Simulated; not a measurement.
# PdRb2Br6, r2SCAN: a self-consistent calculation at fixed positions

Program: an electronic-structure code (development build), plane waves with its own PAW datasets. The cell is strained, with displaced atoms. It was generated, and needn't be a real material.

## Input

Lengths are in Å, energies in eV and positions fractional. Keys for the starting density, mixing and convergence are left out.

```yaml
crystal:
  lattice:
    - [0.051534, 5.238731, 5.384678]
    - [5.225566, 0.177843, 5.258369]
    - [5.26453, 5.151386, 0.138879]
  atoms:
    - { symbol: Pd, position: [0.999761, 0.962766, 0.008406] }
    - { symbol: Rb, position: [0.241682, 0.228409, 0.273496] }
    - { symbol: Rb, position: [0.75865, 0.729354, 0.759746] }
    - { symbol: Br, position: [0.74298, 0.261167, 0.250921] }
    - { symbol: Br, position: [0.275857, 0.758669, 0.235742] }
    - { symbol: Br, position: [0.243184, 0.762266, 0.741632] }
    - { symbol: Br, position: [0.711301, 0.315874, 0.760776] }
    - { symbol: Br, position: [0.265766, 0.244854, 0.705987] }
    - { symbol: Br, position: [0.759532, 0.740279, 0.262524] }
kpoints:
  mp_grid: { grid: [3, 3, 3], shift: [0.0, 0.5, 0.5] }
magnetization:
  spin_polarized: false
scf:
  occupations: { method: fermi_dirac }
  lower_state_search: "off"
hamiltonian:
  pseudopotentials: { kind: paw }
  xc: r2scan
basis:
  ecutwfc: 500
```

## Result

- Free energy: -30307.8017 eV per cell, -3367.5335 eV per atom (its zero depends on the PAW datasets)
- Energy extrapolated to zero smearing: -30307.7552 eV per cell
- Valence electrons: 78
- k-points at the start of the run: 14
- Spin: not polarised

Electrons near each atom are the smooth valence density's integral over a sphere (radii in Å: Pd 1.40, Rb 1.40, Br 1.40). The spheres may overlap, only waves up to 11 Å⁻¹ are summed, and the values aren't ionic charges.

| Atom | Electrons |
|---|---|
| Pd 1 | 17.03 |
| Rb 2 | 7.45 |
| Rb 3 | 7.46 |
| Br 4 | 5.98 |
| Br 5 | 6.00 |
| Br 6 | 6.07 |
| Br 7 | 5.98 |
| Br 8 | 5.98 |
| Br 9 | 6.08 |

Long-wave Fourier components of the smooth valence density, as its integral over the cell times exp(-iG·r), in electrons:

| h k l | d, Å | Re | Im |
|---|---|---|---|
| 1 1 1 | 6.136 | 17.5 | 2.78 |
| 1 0 0 | 6.055 | 14.1 | -0.05 |
| 0 0 1 | 5.920 | 13.8 | -0.93 |
| 0 1 0 | 5.860 | 13.3 | 3.96 |
| 1 1 0 | 5.247 | 11.9 | -0.16 |
| 0 1 1 | 5.219 | 11.3 | 2.17 |
| 1 0 1 | 5.101 | 12.3 | 0.96 |
| 2 1 1 | 3.755 | 15.7 | 4.26 |
| 1 2 1 | 3.703 | 13.7 | 3.76 |
| 1 0 -1 | 3.697 | 15.4 | 3.25 |
| 1 1 2 | 3.680 | 15.2 | 3.31 |
| 1 -1 0 | 3.616 | 15.8 | -8.20 |
| 0 1 -1 | 3.567 | 14.9 | 7.58 |
| 2 2 1 | 3.207 | 11.0 | 4.87 |

This state isn't known to be the ground state.
